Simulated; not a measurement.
# Sb2BeNa2, PBE with spin-orbit coupling: a self-consistent calculation at fixed positions

Program: an electronic-structure code (development build), plane waves with its own PAW datasets. The cell is a crystal's, with a point defect. It was generated, and needn't be a real material.

## Input

Lengths are in Å, energies in eV and positions fractional. Keys for the starting density, mixing and convergence are left out.

```yaml
crystal:
  lattice:
    - [4.224458, 0.000875, -0.000452]
    - [-2.111471, 3.657639, 0.000919]
    - [-0.001017, 0.0018, 9.505213]
  atoms:
    - { symbol: Sb, position: [0.416838, 0.653088, 0.22766] }
    - { symbol: Sb, position: [0.637732, 0.276348, 0.757286] }
    - { symbol: Be, position: [0.593776, 0.261324, 0.246502] }
    - { symbol: Na, position: [0.970715, 0.00104, 0.992926] }
    - { symbol: Na, position: [0.986279, 0.921146, 0.52945] }
kpoints:
  mp_grid: { grid: [5, 5, 2], shift: [0.0, 0.0, 0.5] }
magnetization:
  noncollinear: true
  spin_orbit: true
scf:
  occupations: { method: fermi_dirac }
hamiltonian:
  pseudopotentials: { kind: paw_fr }
  xc: pbe
basis:
  ecutwfc: 420
```

## Result

- Free energy: -16038.9868 eV per cell, -3207.7974 eV per atom (its zero depends on the PAW datasets)
- Energy extrapolated to zero smearing: -16038.9410 eV per cell
- Valence electrons: 50
- k-points at the start of the run: 25
- Spin: spinor wavefunctions, with every site's spin moment under 0.01 μB

Electrons near each atom are the smooth valence density's integral over a sphere (radii in Å: Sb 1.40, Be 1.31, Na 1.40). The spheres may overlap, only waves up to 11 Å⁻¹ are summed, and the values aren't ionic charges.

| Atom | Electrons |
|---|---|
| Sb 1 | 13.32 |
| Sb 2 | 12.94 |
| Be 3 | 1.91 |
| Na 4 | 8.25 |
| Na 5 | 8.20 |

Long-wave Fourier components of the smooth valence density, as its integral over the cell times exp(-iG·r), in electrons:

| h k l | d, Å | Re | Im |
|---|---|---|---|
| 0 0 1 | 9.505 | 2.81 | 0.35 |
| 0 0 2 | 4.753 | -9.56 | -4.38 |
| 1 0 0 | 3.659 | -2.25 | 5.06 |
| 0 1 0 | 3.658 | 5.70 | 0.86 |
| 1 -1 0 | 3.658 | 7.41 | 0.25 |
| 1 0 1 | 3.415 | -13.6 | 4.67 |
| 1 0 -1 | 3.415 | 10.6 | -3.96 |
| 0 1 1 | 3.414 | 16.4 | 2.84 |
| 1 -1 -1 | 3.414 | -16.7 | 10.4 |
| 0 1 -1 | 3.413 | -16.3 | -8.11 |
| 1 -1 1 | 3.413 | 17.4 | -0.27 |
| 0 0 3 | 3.168 | -4.10 | 4.61 |
| 0 1 2 | 2.899 | 21.9 | 4.65 |
| 1 0 2 | 2.899 | 23.9 | -1.04 |

This state isn't known to be the ground state.
